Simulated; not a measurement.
# Mo6Rb2Te6, a composed functional: a self-consistent calculation at fixed positions

Program: an electronic-structure code (development build), plane waves with its own PAW datasets. The cell is a known structure type with other elements put in, at an estimated volume. It was generated, and needn't be a real material.

## Input

Lengths are in Å, energies in eV and positions fractional. Keys for the starting density, mixing and convergence are left out.

```yaml
crystal:
  lattice:
    - [9.834097, 0.0, 0.0]
    - [-4.917048, 8.51658, 0.0]
    - [0.0, 0.0, 4.780406]
  atoms:
    - { symbol: Mo, position: [0.176, 0.138, 0.25] }
    - { symbol: Mo, position: [0.038, 0.176, 0.75] }
    - { symbol: Mo, position: [0.862, 0.038, 0.25] }
    - { symbol: Mo, position: [0.824, 0.862, 0.75] }
    - { symbol: Mo, position: [0.962, 0.824, 0.25] }
    - { symbol: Mo, position: [0.138, 0.962, 0.75] }
    - { symbol: Rb, position: [0.6667, 0.3333, 0.25] }
    - { symbol: Rb, position: [0.3334, 0.6667, 0.75] }
    - { symbol: Te, position: [0.068, 0.369, 0.25] }
    - { symbol: Te, position: [0.699, 0.068, 0.75] }
    - { symbol: Te, position: [0.631, 0.699, 0.25] }
    - { symbol: Te, position: [0.932, 0.631, 0.75] }
    - { symbol: Te, position: [0.301, 0.932, 0.25] }
    - { symbol: Te, position: [0.369, 0.301, 0.75] }
kpoints:
  mp_grid: { grid: [2, 2, 4], shift: [0.0, 0.0, 0.5] }
magnetization:
  spin_polarized: false
scf:
  occupations: { method: gaussian, width: 0.1262 }
  lower_state_search: "off"
hamiltonian:
  pseudopotentials: { kind: paw }
  xc:
    exchange: { pbe: { weight: 1.0, kappa: 0.901, mu: 0.2553 } }
    correlation: lyp
basis:
  ecutwfc: 420
```

## Result

- Free energy: -78518.0946 eV per cell, -5608.4353 eV per atom (its zero depends on the PAW datasets)
- Energy extrapolated to zero smearing: -78518.0946 eV per cell
- Valence electrons: 198
- k-points at the start of the run: 8
- Spin: not polarised

Electrons near each atom are the smooth valence density's integral over a sphere (radii in Å: Mo 1.40, Rb 1.40, Te 1.40). The spheres may overlap, only waves up to 11 Å⁻¹ are summed, and the values aren't ionic charges.

| Atom | Electrons |
|---|---|
| Mo 1 | 12.65 |
| Mo 2 | 12.65 |
| Mo 3 | 12.65 |
| Mo 4 | 12.65 |
| Mo 5 | 12.65 |
| Mo 6 | 12.65 |
| Rb 7 | 7.46 |
| Rb 8 | 7.46 |
| Te 9 | 14.21 |
| Te 10 | 14.21 |
| Te 11 | 14.21 |
| Te 12 | 14.21 |
| Te 13 | 14.21 |
| Te 14 | 14.21 |

Long-wave Fourier components of the smooth valence density, as its integral over the cell times exp(-iG·r), in electrons:

| h k l | d, Å | Re | Im |
|---|---|---|---|
| 0 1 0 | 8.517 | 42.8 | 0.00 |
| 1 0 0 | 8.517 | 42.8 | 0.00 |
| 1 -1 0 | 8.517 | 42.8 | 0.00 |
| 1 1 0 | 4.917 | -6.18 | 0.00 |
| 1 -2 0 | 4.917 | -6.18 | 0.00 |
| 2 -1 0 | 4.917 | -6.18 | -0.01 |
| 0 2 0 | 4.258 | -8.20 | 0.00 |
| 2 0 0 | 4.258 | -8.19 | 0.00 |
| 2 -2 0 | 4.258 | -8.19 | 0.00 |
| 0 1 1 | 4.169 | 2.91 | 0.00 |
| 0 1 -1 | 4.169 | -2.91 | 0.00 |
| 1 0 1 | 4.169 | -2.92 | 0.00 |
| 1 0 -1 | 4.169 | 2.92 | 0.00 |
| 1 -1 1 | 4.169 | 2.92 | 0.00 |

This state isn't known to be the ground state.
